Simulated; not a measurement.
# Ba3Bi3Na3, revPBE: a self-consistent calculation at fixed positions

Program: an electronic-structure code (development build), plane waves with its own PAW datasets. The cell is strained, with displaced atoms. It was generated, and needn't be a real material.

## Input

Lengths are in Å, energies in eV and positions fractional. Keys for the starting density, mixing and convergence are left out.

```yaml
crystal:
  lattice:
    - [4.14303, 7.565239, 0.144008]
    - [-4.103662, 7.54251, 0.040473]
    - [0.061354, 0.063117, 5.18795]
  atoms:
    - { symbol: Ba, position: [0.445402, 0.537111, 0.966413] }
    - { symbol: Ba, position: [0.583833, 0.020166, 0.047535] }
    - { symbol: Ba, position: [0.005865, 0.406812, 0.989401] }
    - { symbol: Bi, position: [0.026062, 0.986913, 0.060248] }
    - { symbol: Na, position: [0.28644, 0.977667, 0.484328] }
    - { symbol: Na, position: [0.983864, 0.794591, 0.49781] }
    - { symbol: Na, position: [0.756937, 0.254713, 0.479661] }
    - { symbol: Bi, position: [0.654711, 0.66708, 0.491437] }
    - { symbol: Bi, position: [0.33168, 0.31669, 0.524729] }
kpoints:
  mp_grid: { grid: [3, 3, 4], shift: [0.5, 0.5, 0.5] }
magnetization:
  spin_polarized: false
scf:
  occupations: { method: fermi_dirac, width: 0.0197 }
  lower_state_search: "off"
hamiltonian:
  pseudopotentials: { kind: paw }
  xc: revpbe
basis:
  ecutwfc: 420
```

## Result

- Free energy: -59563.2191 eV per cell, -6618.1355 eV per atom (its zero depends on the PAW datasets)
- Energy extrapolated to zero smearing: -59563.2191 eV per cell
- Valence electrons: 102
- k-points at the start of the run: 18
- Spin: not polarised

Electrons near each atom are the smooth valence density's integral over a sphere (radii in Å: Ba 1.40, Bi 1.40, Na 1.40). The spheres may overlap, only waves up to 11 Å⁻¹ are summed, and the values aren't ionic charges.

| Atom | Electrons |
|---|---|
| Ba 1 | 7.37 |
| Ba 2 | 7.39 |
| Ba 3 | 7.37 |
| Bi 4 | 12.96 |
| Na 5 | 8.35 |
| Na 6 | 8.28 |
| Na 7 | 8.32 |
| Bi 8 | 12.98 |
| Bi 9 | 13.01 |

Long-wave Fourier components of the smooth valence density, as the integral over the cell of the density times exp(-iG·r), in electrons:

| h k l | d, Å | Re | Im |
|---|---|---|---|
| 1 1 0 | 7.552 | 3.31 | -1.57 |
| 1 0 0 | 7.252 | -0.61 | -0.69 |
| 0 1 0 | 7.222 | 5.04 | -2.22 |
| 0 0 1 | 5.186 | -17.0 | -5.25 |
| 1 1 1 | 4.324 | 7.74 | -1.65 |
| 2 1 0 | 4.306 | 18.8 | 7.21 |
| 1 2 0 | 4.288 | 18.1 | 1.20 |
| 1 0 1 | 4.286 | 13.9 | -5.27 |
| 0 1 -1 | 4.232 | 4.52 | 6.06 |
| 1 1 -1 | 4.227 | 11.2 | 5.32 |
| 0 1 1 | 4.193 | 7.11 | -10.1 |
| 1 0 -1 | 4.154 | 8.07 | 2.16 |
| 1 -1 0 | 4.122 | 19.2 | -8.28 |
| 2 2 0 | 3.776 | 2.18 | 0.12 |

This state isn't known to be the ground state.
